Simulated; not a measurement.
# Se6AuTa2, r2SCAN: a self-consistent calculation at fixed positions

Program: an electronic-structure code (development build), plane waves with its own PAW datasets. The cell is a known structure type with other elements put in, then strained and with its atoms displaced. It was generated, and needn't be a real material.

## Input

Lengths are in Å, energies in eV and positions fractional. Keys for the starting density, mixing and convergence are left out.

```yaml
crystal:
  lattice:
    - [-0.012144, 3.478355, -0.002111]
    - [6.246178, -1.761052, 0.011684]
    - [-1.687386, 1.750813, -9.566228]
  atoms:
    - { symbol: Se, position: [0.891622, 0.800723, 0.771242] }
    - { symbol: Se, position: [0.905139, 0.200735, 0.224343] }
    - { symbol: Au, position: [0.968828, 0.013855, 0.996681] }
    - { symbol: Se, position: [0.758424, 0.710909, 0.111552] }
    - { symbol: Se, position: [0.152053, 0.331537, 0.88885] }
    - { symbol: Ta, position: [0.314121, 0.928841, 0.303919] }
    - { symbol: Ta, position: [0.713441, 0.136199, 0.708681] }
    - { symbol: Se, position: [0.293833, 0.235651, 0.537447] }
    - { symbol: Se, position: [0.720435, 0.812458, 0.471156] }
kpoints:
  mp_grid: { grid: [5, 3, 2], shift: [0.5, 0.0, 0.5] }
magnetization:
  spin_polarized: false
scf:
  occupations: { method: gaussian, width: 0.0972 }
  lower_state_search: "off"
hamiltonian:
  pseudopotentials: { kind: paw }
  xc: r2scan
basis:
  ecutwfc: 500
```

## Result

- Free energy: -65924.6226 eV per cell, -7324.9581 eV per atom (its zero depends on the PAW datasets)
- Energy extrapolated to zero smearing: -65924.6159 eV per cell
- Valence electrons: 141
- k-points at the start of the run: 15
- Spin: not polarised

Electrons near each atom are the smooth valence density's integral over a sphere (radii in Å: Se 1.40, Au 1.40, Ta 1.40). The spheres may overlap, only waves up to 11 Å⁻¹ are summed, and the values aren't ionic charges.

| Atom | Electrons |
|---|---|
| Se 1 | 15.11 |
| Se 2 | 15.32 |
| Au 3 | 18.26 |
| Se 4 | 15.17 |
| Se 5 | 15.26 |
| Ta 6 | 11.18 |
| Ta 7 | 11.16 |
| Se 8 | 15.25 |
| Se 9 | 15.20 |

Long-wave Fourier components of the smooth valence density, as its integral over the cell times exp(-iG·r), in electrons:

| h k l | d, Å | Re | Im |
|---|---|---|---|
| 0 0 1 | 9.562 | 8.87 | 1.49 |
| 0 1 0 | 6.144 | 38.4 | -4.53 |
| 0 1 -1 | 5.636 | -9.37 | 5.27 |
| 0 1 1 | 4.801 | 5.16 | -3.81 |
| 0 0 2 | 4.781 | 3.14 | -0.17 |
| 0 1 -2 | 4.140 | -0.91 | 0.61 |
| 0 1 2 | 3.489 | 0.89 | 1.48 |
| 1 -1 1 | 3.330 | 10.9 | 17.3 |
| 1 0 0 | 3.317 | 28.4 | 18.9 |
| 1 -1 0 | 3.275 | 43.0 | 16.2 |
| 1 0 1 | 3.265 | 31.2 | 10.4 |
| 0 0 3 | 3.187 | -16.3 | 0.66 |
| 0 2 -1 | 3.086 | 23.4 | -1.63 |
| 0 2 0 | 3.072 | -37.0 | 6.79 |

This state isn't known to be the ground state.
